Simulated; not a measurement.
# SbBa2O6Nd, a composed functional: a self-consistent calculation at fixed positions

Program: an electronic-structure code (development build), plane waves with its own PAW datasets. The cell is disordered. It was generated, and needn't be a real material.

## Input

Lengths are in Å, energies in eV and positions fractional. Keys for the starting density, mixing and convergence are left out.

```yaml
crystal:
  lattice:
    - [6.05364, 0.021102, 0.227464]
    - [0.289275, 6.385206, -1.369426]
    - [-0.750788, 0.238133, 4.45534]
  atoms:
    - { symbol: Sb, position: [0.423217, 0.036415, 0.366393] }
    - { symbol: Ba, position: [0.179439, 0.803867, 0.764272] }
    - { symbol: Ba, position: [0.48379, 0.475308, 0.233725] }
    - { symbol: O, position: [0.754517, 0.010963, 0.050474] }
    - { symbol: O, position: [0.63121, 0.837726, 0.742675] }
    - { symbol: O, position: [0.810576, 0.670148, 0.928369] }
    - { symbol: O, position: [0.70723, 0.823994, 0.335723] }
    - { symbol: O, position: [0.89778, 0.616332, 0.3087] }
    - { symbol: O, position: [0.963482, 0.873883, 0.242315] }
    - { symbol: Nd, position: [0.965975, 0.307588, 0.724811] }
kpoints:
  mp_grid: { grid: [3, 3, 4], shift: [0.5, 0.0, 0.0] }
magnetization:
  spin_polarized: false
scf:
  occupations: { method: fermi_dirac }
  lower_state_search: "off"
hamiltonian:
  pseudopotentials: { kind: paw }
  xc: { exchange: pbe, correlation: vwn5 }
basis:
  ecutwfc: 420
```

## Result

- Free energy: -29402.8934 eV per cell, -2940.2893 eV per atom (its zero depends on the PAW datasets)
- Energy extrapolated to zero smearing: -29402.5527 eV per cell
- Valence electrons: 85
- k-points at the start of the run: 19
- Spin: not polarised

Electrons near each atom are the smooth valence density's integral over a sphere (radii in Å: Sb 1.40, Ba 1.40, O 0.95, Nd 1.40). The spheres may overlap, only waves up to 11 Å⁻¹ are summed, and the values aren't ionic charges.

| Atom | Electrons |
|---|---|
| Sb 1 | 13.25 |
| Ba 2 | 7.56 |
| Ba 3 | 7.48 |
| O 4 | 5.45 |
| O 5 | 5.47 |
| O 6 | 5.50 |
| O 7 | 5.55 |
| O 8 | 5.54 |
| O 9 | 5.51 |
| Nd 10 | 11.51 |

Long-wave Fourier components of the smooth valence density, as its integral over the cell times exp(-iG·r), in electrons:

| h k l | d, Å | Re | Im |
|---|---|---|---|
| 0 1 0 | 6.449 | 11.9 | 14.5 |
| 1 0 0 | 6.006 | 2.21 | 13.8 |
| 1 1 0 | 4.438 | -18.6 | -0.76 |
| 0 0 1 | 4.430 | -2.99 | -7.81 |
| 1 -1 0 | 4.354 | -0.49 | -2.50 |
| 0 1 -1 | 3.956 | -8.76 | 9.40 |
| 1 0 -1 | 3.797 | 3.62 | -4.33 |
| 1 1 -1 | 3.507 | -6.04 | 1.37 |
| 0 1 1 | 3.408 | 1.03 | -3.02 |
| 1 0 1 | 3.371 | 7.65 | 17.5 |
| 0 2 0 | 3.224 | 1.48 | 7.23 |
| 1 -1 1 | 3.132 | -6.72 | -4.33 |
| 1 -1 -1 | 3.079 | 19.4 | 11.6 |
| 2 0 0 | 3.003 | 5.89 | 10.9 |

This state isn't known to be the ground state.
